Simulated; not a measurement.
# Si6Cr18, r2SCAN +U: a self-consistent calculation at fixed positions

Program: an electronic-structure code (development build), plane waves with its own PAW datasets. The cell is a slab in vacuum. It was generated, and needn't be a real material.

## Input

Lengths are in Å, energies in eV and positions fractional. Keys for the starting density, mixing and convergence are left out.

```yaml
crystal:
  lattice:
    - [6.465829, 0.0, 0.0]
    - [0.039642, 4.682553, 0.0]
    - [0.0, 0.0, 25.97418633]
  atoms:
    - { symbol: Si, position: [0.061065, 0.998153, 0.32842639] }
    - { symbol: Si, position: [0.596254, 0.99031, 0.45074484] }
    - { symbol: Si, position: [0.112551, 0.005188, 0.57647096] }
    - { symbol: Si, position: [0.567695, 0.514252, 0.32724798] }
    - { symbol: Si, position: [0.082889, 0.507926, 0.4530804] }
    - { symbol: Si, position: [0.610287, 0.496069, 0.57521282] }
    - { symbol: Cr, position: [0.447427, 0.987999, 0.35909389] }
    - { symbol: Cr, position: [0.970854, 0.986657, 0.48365602] }
    - { symbol: Cr, position: [0.486587, 0.989076, 0.60628578] }
    - { symbol: Cr, position: [0.207852, 0.995442, 0.41961949] }
    - { symbol: Cr, position: [0.728544, 0.979803, 0.54481411] }
    - { symbol: Cr, position: [0.254273, 0.004534, 0.67104667] }
    - { symbol: Cr, position: [0.821178, 0.249522, 0.38805376] }
    - { symbol: Cr, position: [0.350938, 0.250549, 0.51405853] }
    - { symbol: Cr, position: [0.878911, 0.233355, 0.64045282] }
    - { symbol: Cr, position: [0.822567, 0.743174, 0.38851464] }
    - { symbol: Cr, position: [0.344514, 0.749122, 0.51348224] }
    - { symbol: Cr, position: [0.881055, 0.735491, 0.63916887] }
    - { symbol: Cr, position: [0.458373, 0.500467, 0.41896802] }
    - { symbol: Cr, position: [0.976553, 0.498934, 0.54440334] }
    - { symbol: Cr, position: [0.502748, 0.482935, 0.67275202] }
    - { symbol: Cr, position: [0.192006, 0.49769, 0.35774692] }
    - { symbol: Cr, position: [0.715814, 0.494445, 0.48105168] }
    - { symbol: Cr, position: [0.240542, 0.489023, 0.60598282] }
kpoints:
  mp_grid: { grid: [3, 4, 1], shift: [0.0, 0.0, 0.0] }
magnetization:
  spin_polarized: false
scf:
  occupations: { method: fermi_dirac }
  lower_state_search: "off"
hamiltonian:
  pseudopotentials: { kind: paw }
  xc: r2scan
  hubbard:
    projectors: all-electron-ortho-atomic
    sites: [{ species: Cr, l: d, u_eff: 4.62 }]
efield:
  axis: 3
  dipole_correction: true
  amplitude: 0.161
basis:
  ecutwfc: 500
```

## Result

- Free energy: -64619.1827 eV per cell, -2692.4659 eV per atom (its zero depends on the PAW datasets)
- Energy extrapolated to zero smearing: -64618.9932 eV per cell
- Valence electrons: 276
- k-points at the start of the run: 7
- Spin: not polarised

Electrons near each atom are the smooth valence density's integral over a sphere (radii in Å: Si 1.40, Cr 1.40). The spheres may overlap, only waves up to 11 Å⁻¹ are summed, and the values aren't ionic charges.

| Atom | Electrons |
|---|---|
| Si 1 | 3.35 |
| Si 2 | 3.91 |
| Si 3 | 3.91 |
| Si 4 | 3.35 |
| Si 5 | 3.89 |
| Si 6 | 3.85 |
| Cr 7 | 13.58 |
| Cr 8 | 13.92 |
| Cr 9 | 13.81 |
| Cr 10 | 13.87 |
| Cr 11 | 13.86 |
| Cr 12 | 13.18 |
| Cr 13 | 13.72 |
| Cr 14 | 13.79 |
| Cr 15 | 13.45 |
| Cr 16 | 13.82 |
| Cr 17 | 13.84 |
| Cr 18 | 13.48 |
| Cr 19 | 13.82 |
| Cr 20 | 13.84 |
| Cr 21 | 13.08 |
| Cr 22 | 13.45 |
| Cr 23 | 13.86 |
| Cr 24 | 13.73 |

Eigenvalues of the Hubbard occupation matrices (for one spin):

- Cr 7 3d: 0.14 0.20 0.56 0.83 0.83
- Cr 8 3d: 0.24 0.26 0.53 0.78 0.82
- Cr 9 3d: 0.13 0.22 0.70 0.75 0.81
- Cr 10 3d: 0.23 0.30 0.42 0.80 0.84
- Cr 11 3d: 0.22 0.31 0.37 0.84 0.86
- Cr 12 3d: 0.08 0.11 0.38 0.92 0.95
- Cr 13 3d: 0.19 0.25 0.45 0.83 0.85
- Cr 14 3d: 0.23 0.29 0.40 0.82 0.86
- Cr 15 3d: 0.09 0.17 0.42 0.91 0.92
- Cr 16 3d: 0.15 0.23 0.60 0.78 0.83
- Cr 17 3d: 0.20 0.24 0.55 0.79 0.82
- Cr 18 3d: 0.09 0.14 0.54 0.86 0.90
- Cr 19 3d: 0.20 0.24 0.47 0.83 0.85
- Cr 20 3d: 0.24 0.28 0.44 0.81 0.85
- Cr 21 3d: 0.07 0.08 0.41 0.94 0.95
- Cr 22 3d: 0.16 0.17 0.46 0.84 0.88
- Cr 23 3d: 0.28 0.31 0.36 0.82 0.84
- Cr 24 3d: 0.18 0.22 0.67 0.76 0.80

Long-wave Fourier components of the smooth valence density, as its integral over the cell times exp(-iG·r), in electrons:

| h k l | d, Å | Re | Im |
|---|---|---|---|
| 0 0 1 | 25.974 | -216 | 11.3 |
| 0 0 2 | 12.987 | 82.5 | -8.12 |
| 0 0 3 | 8.658 | 29.5 | -6.84 |
| 0 0 4 | 6.494 | -58.6 | 15.5 |
| 1 0 0 | 6.466 | -5.50 | -8.71 |
| 1 0 1 | 6.274 | 2.51 | 2.97 |
| 1 0 -1 | 6.274 | 1.41 | 4.59 |
| 1 0 2 | 5.788 | 3.99 | 4.06 |
| 1 0 -2 | 5.788 | 4.13 | 6.33 |
| 0 0 5 | 5.195 | 18.6 | -4.42 |
| 1 0 3 | 5.181 | -4.73 | -3.97 |
| 1 0 -3 | 5.181 | -4.60 | -11.3 |
| 0 1 0 | 4.683 | -0.52 | 1.91 |
| 0 1 1 | 4.608 | 2.50 | -1.65 |

A later search on this cell and these settings reached a state 6.8 meV per atom lower, so the state above isn't the ground state.
